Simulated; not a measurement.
# Tm2Se2F2, PBE with spin-orbit coupling: a self-consistent calculation at fixed positions

Program: an electronic-structure code (development build), plane waves with its own PAW datasets. The cell is a known structure type with other elements put in, at an estimated volume. It was generated, and needn't be a real material.

## Input

Lengths are in Å, energies in eV and positions fractional. Keys for the starting density, mixing and convergence are left out.

```yaml
crystal:
  lattice:
    - [4.045314, 0.0, 0.0]
    - [0.0, 4.045314, 0.0]
    - [0.0, 0.0, 7.006722]
  atoms:
    - { symbol: Tm, position: [0.25, 0.25, 0.23005], spin: 2, spin_axis: [0.0, 0.0, 1.0] }
    - { symbol: Tm, position: [0.75, 0.75, 0.76995], spin: -2, spin_axis: [0.0, 0.0, 1.0] }
    - { symbol: Se, position: [0.25, 0.25, 0.6504] }
    - { symbol: Se, position: [0.75, 0.75, 0.3496] }
    - { symbol: F, position: [0.75, 0.25, 0.0] }
    - { symbol: F, position: [0.25, 0.75, 0.0] }
kpoints:
  mp_grid: { grid: [5, 5, 3], shift: [0.0, 0.0, 0.5] }
magnetization:
  noncollinear: true
  spin_orbit: true
scf:
  occupations: { method: fermi_dirac }
hamiltonian:
  pseudopotentials: { kind: paw_fr }
  xc: pbe
basis:
  ecutwfc: 420
```

## Result

- Free energy: -38418.6730 eV per cell, -6403.1122 eV per atom (its zero depends on the PAW datasets)
- Energy extrapolated to zero smearing: -38418.4678 eV per cell
- Valence electrons: 92
- k-points at the start of the run: 13
- Spin: spinor wavefunctions
- Total spin moment of the cell: about (0.0, 0.0, 0.0) μB

Electrons near each atom are the smooth valence density's integral over a sphere (radii in Å: Tm 1.40, Se 1.40, F 0.96). The spheres may overlap, only waves up to 11 Å⁻¹ are summed, and the values aren't ionic charges. The spin moments are the program's own, under a smooth weight round each atom that overlaps its neighbours', so an atom can show some of a neighbour's spin and they needn't add up to the total.

| Atom | Electrons | Spin moment (x, y, z), μB |
|---|---|---|
| Tm 1 | 20.58 | 0.00, 0.00, 1.25 |
| Tm 2 | 20.58 | 0.00, 0.00, -1.25 |
| Se 3 | 15.04 | 0.00, 0.00, -0.01 |
| Se 4 | 15.04 | 0.00, 0.00, 0.01 |
| F 5 | 6.68 | 0.00, 0.00, 0.00 |
| F 6 | 6.68 | 0.00, 0.00, 0.00 |

Long-wave Fourier components of the smooth valence density, as the integral over the cell of the density times exp(-iG·r), in electrons:

| h k l | d, Å | Re | Im |
|---|---|---|---|
| 0 0 1 | 7.007 | 1.29 | 0.00 |
| 0 0 2 | 3.503 | -28.6 | 0.00 |
| 0 1 1 | 3.503 | -14.2 | 0.00 |
| 0 1 -1 | 3.503 | 14.2 | 0.00 |
| 1 0 1 | 3.503 | -14.2 | 0.00 |
| 1 0 -1 | 3.503 | 14.2 | 0.00 |
| 1 1 0 | 2.861 | -40.8 | 0.00 |
| 1 -1 0 | 2.861 | 40.8 | 0.00 |
| 0 1 2 | 2.648 | -26.1 | 0.00 |
| 0 1 -2 | 2.648 | 26.1 | 0.00 |
| 1 0 2 | 2.648 | -26.1 | 0.00 |
| 1 0 -2 | 2.648 | 26.1 | 0.00 |
| 1 1 1 | 2.648 | 18.3 | 0.00 |
| 1 1 -1 | 2.648 | 18.3 | 0.00 |

This state isn't known to be the ground state. An open f shell has many self-consistent states, and a run often ends in a higher one.
